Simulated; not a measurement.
# La4CuLiO8, PBE: a self-consistent calculation at fixed positions

Program: an electronic-structure code (development build), plane waves with its own PAW datasets. The cell is a slab in vacuum. It was generated, and needn't be a real material.

## Input

Lengths are in Å, energies in eV and positions fractional. Keys for the starting density, mixing and convergence are left out.

```yaml
crystal:
  lattice:
    - [5.354016, 0.0, 0.0]
    - [-0.352973, -5.001657, 0.0]
    - [0.0, 0.0, 20.78896679]
  atoms:
    - { symbol: La, position: [0.656922, 0.996432, 0.35981341] }
    - { symbol: La, position: [0.636774, 0.02107, 0.52829186] }
    - { symbol: La, position: [0.158497, 0.501171, 0.35870691] }
    - { symbol: La, position: [0.133885, 0.531352, 0.52975161] }
    - { symbol: Cu, position: [0.152906, 0.028218, 0.44338163] }
    - { symbol: Li, position: [0.654383, 0.519893, 0.44474451] }
    - { symbol: O, position: [0.909139, 0.774305, 0.44557544] }
    - { symbol: O, position: [0.384085, 0.257956, 0.44404554] }
    - { symbol: O, position: [0.391001, 0.77097, 0.44323048] }
    - { symbol: O, position: [0.923913, 0.270051, 0.44328309] }
    - { symbol: O, position: [0.143311, 0.034547, 0.55606303] }
    - { symbol: O, position: [0.622462, 0.040913, 0.63999201] }
    - { symbol: O, position: [0.64325, 0.527095, 0.5555745] }
    - { symbol: O, position: [0.135129, 0.552405, 0.64129309] }
kpoints:
  mp_grid: { grid: [4, 4, 1], shift: [0.5, 0.5, 0.0] }
magnetization:
  spin_polarized: false
scf:
  occupations: { method: fermi_dirac }
hamiltonian:
  pseudopotentials: { kind: paw }
  xc: pbe
basis:
  ecutwfc: 420
```

## Result

- Free energy: -36368.1327 eV per cell, -2597.7238 eV per atom (its zero depends on the PAW datasets)
- Energy extrapolated to zero smearing: -36367.8011 eV per cell
- Valence electrons: 114
- k-points at the start of the run: 8
- Spin: not polarised

Electrons near each atom are the smooth valence density's integral over a sphere (radii in Å: La 1.40, Cu 1.40, Li 1.40, O 0.95). The spheres may overlap, only waves up to 11 Å⁻¹ are summed, and the values aren't ionic charges.

| Atom | Electrons |
|---|---|
| La 1 | 8.25 |
| La 2 | 8.29 |
| La 3 | 8.27 |
| La 4 | 8.31 |
| Cu 5 | 21.01 |
| Li 6 | 4.32 |
| O 7 | 5.77 |
| O 8 | 5.85 |
| O 9 | 5.73 |
| O 10 | 5.76 |
| O 11 | 5.49 |
| O 12 | 5.23 |
| O 13 | 5.49 |
| O 14 | 5.23 |

Long-wave Fourier components of the smooth valence density, as the integral over the cell of the density times exp(-iG·r), in electrons:

| h k l | d, Å | Re | Im |
|---|---|---|---|
| 0 0 1 | 20.789 | -96.3 | -14.8 |
| 0 0 2 | 10.395 | 55.4 | 22.2 |
| 0 0 3 | 6.930 | -16.2 | -21.9 |
| 1 0 0 | 5.341 | 9.29 | -13.9 |
| 0 0 4 | 5.197 | -4.47 | 18.8 |
| 1 0 1 | 5.173 | -13.3 | 9.35 |
| 1 0 -1 | 5.173 | -4.20 | 16.2 |
| 0 1 0 | 5.002 | 14.9 | -1.94 |
| 0 1 1 | 4.863 | -15.1 | -3.14 |
| 0 1 -1 | 4.863 | -12.8 | 7.05 |
| 1 0 2 | 4.750 | 15.6 | -3.52 |
| 1 0 -2 | 4.750 | -1.33 | -15.9 |
| 0 1 2 | 4.507 | 13.2 | 7.61 |
| 0 1 -2 | 4.507 | 9.17 | -11.3 |

This state isn't known to be the ground state.
